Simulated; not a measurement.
# B4P2Fe10, r2SCAN: a self-consistent calculation at fixed positions

Program: an electronic-structure code (development build), plane waves with its own PAW datasets. The cell matches entry 1510698 of the Crystallography Open Database, at 1.038 times its volume per atom.

## Input

Lengths are in Å, energies in eV and positions fractional. Keys for the starting density, mixing and convergence are left out.

```yaml
crystal:
  lattice:
    - [0.0, 5.551034, 0.0]
    - [5.551034, 0.0, 0.0]
    - [2.775517, 2.775517, -5.231055]
  atoms:
    - { symbol: B, position: [0.875, 0.375, 0.0] }
    - { symbol: B, position: [0.375, 0.125, 0.0] }
    - { symbol: B, position: [0.125, 0.625, 0.0] }
    - { symbol: B, position: [0.625, 0.875, 0.0] }
    - { symbol: P, position: [0.25, 0.25, 0.5] }
    - { symbol: P, position: [0.75, 0.75, 0.5] }
    - { symbol: Fe, position: [0.0, 0.0, 0.0] }
    - { symbol: Fe, position: [0.5, 0.5, 0.0] }
    - { symbol: Fe, position: [0.809, 0.309, 0.72] }
    - { symbol: Fe, position: [0.309, 0.471, 0.72] }
    - { symbol: Fe, position: [0.471, 0.971, 0.72] }
    - { symbol: Fe, position: [0.971, 0.809, 0.72] }
    - { symbol: Fe, position: [0.691, 0.529, 0.28] }
    - { symbol: Fe, position: [0.191, 0.691, 0.28] }
    - { symbol: Fe, position: [0.029, 0.191, 0.28] }
    - { symbol: Fe, position: [0.529, 0.029, 0.28] }
kpoints:
  mp_grid: { grid: [4, 4, 4], shift: [0.0, 0.0, 0.5] }
magnetization:
  spin_polarized: false
scf:
  occupations: { method: cold, width: 0.0863 }
  lower_state_search: "off"
hamiltonian:
  pseudopotentials: { kind: paw }
  xc: r2scan
basis:
  ecutwfc: 500
```

## Result

- Free energy: -47001.2558 eV per cell, -2937.5785 eV per atom (its zero depends on the PAW datasets)
- Energy extrapolated to zero smearing: -47001.2554 eV per cell
- Valence electrons: 182
- k-points at the start of the run: 11
- Spin: not polarised

Electrons near each atom are the smooth valence density's integral over a sphere (radii in Å: B 1.15, P 1.39, Fe 1.40). The spheres may overlap, only waves up to 11 Å⁻¹ are summed, and the values aren't ionic charges.

| Atom | Electrons |
|---|---|
| B 1 | 3.07 |
| B 2 | 3.07 |
| B 3 | 3.07 |
| B 4 | 3.07 |
| P 5 | 5.19 |
| P 6 | 5.19 |
| Fe 7 | 16.40 |
| Fe 8 | 16.40 |
| Fe 9 | 16.15 |
| Fe 10 | 16.15 |
| Fe 11 | 16.15 |
| Fe 12 | 16.15 |
| Fe 13 | 16.15 |
| Fe 14 | 16.15 |
| Fe 15 | 16.15 |
| Fe 16 | 16.15 |

Long-wave Fourier components of the smooth valence density, as its integral over the cell times exp(-iG·r), in electrons:

| h k l | d, Å | Re | Im |
|---|---|---|---|
| 0 0 1 | 5.231 | 9.32 | 0.00 |
| 1 1 1 | 3.925 | 3.01 | 0.00 |
| 1 -1 0 | 3.925 | 3.01 | 0.00 |
| 1 1 0 | 3.140 | 21.0 | 0.00 |
| 1 1 2 | 3.140 | 21.0 | 0.00 |
| 1 -1 1 | 3.140 | 21.0 | 0.00 |
| 1 -1 -1 | 3.140 | 21.0 | 0.00 |
| 0 2 1 | 2.776 | -21.3 | 0.00 |
| 2 0 1 | 2.776 | -21.3 | 0.00 |
| 0 0 2 | 2.615 | -50.6 | 0.00 |
| 0 2 0 | 2.452 | 25.9 | 0.00 |
| 0 2 2 | 2.452 | 25.9 | 0.00 |
| 2 0 0 | 2.452 | 25.9 | 0.00 |
| 2 0 2 | 2.452 | 25.9 | 0.00 |

This state isn't known to be the ground state.
